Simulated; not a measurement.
# Ca2Cu2O4, r2SCAN +U: a self-consistent calculation at fixed positions

Program: an electronic-structure code (development build), plane waves with its own PAW datasets. The cell matches entry 1525980 of the Crystallography Open Database, at 0.961 times its volume per atom.

## Input

Lengths are in Å, energies in eV and positions fractional. Keys for the starting density, mixing and convergence are left out.

```yaml
crystal:
  lattice:
    - [3.84541054, 3.84541054, 0.0]
    - [0.0, 3.84541054, 3.16849198]
    - [3.84541054, 0.0, 3.16849198]
  atoms:
    - { symbol: Ca, position: [0.25, 0.25, 0.25] }
    - { symbol: Ca, position: [0.75, 0.75, 0.75] }
    - { symbol: Cu, position: [0.0, 0.0, 0.0], spin: 1.0 }
    - { symbol: Cu, position: [0.5, 0.5, 0.5], spin: -1.0 }
    - { symbol: O, position: [0.25, 0.25, 0.75] }
    - { symbol: O, position: [0.75, 0.75, 0.25] }
    - { symbol: O, position: [0.25, 0.75, 0.25] }
    - { symbol: O, position: [0.75, 0.25, 0.75] }
kpoints:
  mp_grid: { grid: [4, 4, 4], shift: [0.0, 0.0, 0.0] }
magnetization:
  spin_polarized: true
scf:
  occupations: { method: fermi_dirac }
hamiltonian:
  pseudopotentials: { kind: paw }
  xc: r2scan
  hubbard:
    projectors: all-electron-ortho-atomic
    sites:
      - { species: Cu, l: d, u_eff: 3.67 }
      - { species: O, l: p, u_eff: 1.45 }
basis:
  ecutwfc: 500
```

## Result

- Free energy: -19182.7742 eV per cell, -2397.8468 eV per atom (its zero depends on the PAW datasets)
- Energy extrapolated to zero smearing: -19182.7740 eV per cell
- Valence electrons: 82
- k-points at the start of the run: 13
- Spin: collinear
- Total spin moment of the cell: about 0.0 μB

Electrons near each atom are the smooth valence density's integral over a sphere (radii in Å: Ca 1.40, Cu 1.40, O 0.95). The spheres may overlap, only waves up to 11 Å⁻¹ are summed, and the values aren't ionic charges. The spin moments are the program's own, from other spheres that don't overlap.

| Atom | Electrons | Spin moment, μB |
|---|---|---|
| Ca 1 | 8.56 | 0.00 |
| Ca 2 | 8.56 | 0.00 |
| Cu 3 | 19.23 | 0.59 |
| Cu 4 | 19.23 | -0.59 |
| O 5 | 5.76 | 0.00 |
| O 6 | 5.76 | 0.00 |
| O 7 | 5.76 | 0.00 |
| O 8 | 5.76 | 0.00 |

Long-wave Fourier components of the smooth valence density, as its integral over the cell times exp(-iG·r), in electrons:

| h k l | d, Å | Re | Im |
|---|---|---|---|
| 1 0 1 | 3.845 | 18.1 | 0.00 |
| 1 1 0 | 3.845 | 18.1 | 0.00 |
| 0 1 1 | 3.168 | 36.7 | 0.00 |
| 0 1 -1 | 2.719 | 20.8 | 0.00 |
| 2 1 1 | 2.719 | 20.8 | 0.00 |
| 1 0 -1 | 2.445 | 35.3 | 0.00 |
| 1 1 2 | 2.445 | 35.3 | 0.00 |
| 1 2 1 | 2.445 | 35.3 | 0.00 |
| 1 -1 0 | 2.445 | 35.3 | 0.00 |
| 0 0 2 | 2.063 | 3.15 | 0.00 |
| 2 0 0 | 2.063 | 3.15 | 0.00 |
| 0 2 0 | 2.063 | 3.15 | 0.00 |
| 2 2 2 | 2.063 | 3.15 | 0.00 |
| 2 0 2 | 1.923 | 40.4 | 0.00 |

This state isn't known to be the ground state.
